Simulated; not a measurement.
# ReFeO6Sr2, PBEsol +U: a self-consistent calculation at fixed positions

Program: an electronic-structure code (development build), plane waves with its own PAW datasets. The cell is a known structure type with other elements put in, at an estimated volume. It was generated, and needn't be a real material.

## Input

Lengths are in Å, energies in eV and positions fractional. Keys for the starting density, mixing and convergence are left out.

```yaml
crystal:
  lattice:
    - [0.0, 5.494163, 0.0]
    - [5.494163, 0.0, 0.0]
    - [2.747082, 2.747082, -3.922513]
  atoms:
    - { symbol: Re, position: [0.5, 0.5, 0.0], spin: 1.5 }
    - { symbol: Fe, position: [0.0, 0.0, 0.0], spin: 3.0 }
    - { symbol: O, position: [0.2277, 0.2861, 0.0] }
    - { symbol: O, position: [0.2861, 0.7723, 0.0] }
    - { symbol: O, position: [0.7723, 0.7139, 0.0] }
    - { symbol: O, position: [0.7139, 0.2277, 0.0] }
    - { symbol: O, position: [0.2571, 0.2571, 0.4858] }
    - { symbol: O, position: [0.7429, 0.7429, 0.5142] }
    - { symbol: Sr, position: [0.75, 0.25, 0.5] }
    - { symbol: Sr, position: [0.25, 0.75, 0.5] }
kpoints:
  mp_grid: { grid: [4, 4, 5], shift: [0.0, 0.0, 0.5] }
magnetization:
  spin_polarized: true
scf:
  occupations: { method: fermi_dirac }
hamiltonian:
  pseudopotentials: { kind: paw }
  xc: pbesol
  hubbard:
    projectors: atomic
    sites:
      - { species: Fe, l: d, u_eff: 6.53 }
      - { species: Re, l: d, u_eff: 3.98 }
    double_counting: amf
basis:
  ecutwfc: 420
```

## Result

- Free energy: -25545.5360 eV per cell, -2554.5536 eV per atom (its zero depends on the PAW datasets)
- Energy extrapolated to zero smearing: -25545.4823 eV per cell
- Valence electrons: 87
- k-points at the start of the run: 42
- Spin: collinear
- Total spin moment of the cell: about 1.0 μB

Electrons near each atom are the smooth valence density's integral over a sphere (radii in Å: Re 1.40, Fe 1.40, O 0.95, Sr 1.40). The spheres may overlap, only waves up to 11 Å⁻¹ are summed, and the values aren't ionic charges. The spin moments are the program's own, from other spheres that don't overlap.

| Atom | Electrons | Spin moment, μB |
|---|---|---|
| Re 1 | 14.94 | 0.38 |
| Fe 2 | 16.07 | 0.04 |
| O 3 | 5.76 | 0.03 |
| O 4 | 5.76 | 0.03 |
| O 5 | 5.76 | 0.03 |
| O 6 | 5.76 | 0.03 |
| O 7 | 5.75 | 0.02 |
| O 8 | 5.75 | 0.02 |
| Sr 9 | 8.08 | 0.01 |
| Sr 10 | 8.08 | 0.01 |

Long-wave Fourier components of the smooth valence density, as its integral over the cell times exp(-iG·r), in electrons:

| h k l | d, Å | Re | Im |
|---|---|---|---|
| 0 1 1 | 4.500 | 1.08 | 0.00 |
| 1 0 1 | 4.500 | 1.08 | 0.00 |
| 0 1 0 | 4.500 | 1.06 | 0.00 |
| 1 0 0 | 4.500 | 1.08 | 0.00 |
| 0 0 1 | 3.922 | 21.0 | 0.00 |
| 1 1 1 | 3.885 | 20.2 | 0.00 |
| 1 -1 0 | 3.885 | 20.2 | 0.00 |
| 1 1 2 | 2.760 | 17.4 | 0.00 |
| 1 1 0 | 2.760 | 17.4 | 0.00 |
| 1 -1 1 | 2.760 | 17.4 | 0.00 |
| 1 -1 -1 | 2.760 | 17.4 | 0.00 |
| 0 2 1 | 2.747 | 19.0 | 0.00 |
| 2 0 1 | 2.747 | 19.0 | 0.00 |
| 0 1 2 | 2.361 | 4.10 | 0.00 |

This state isn't known to be the ground state.
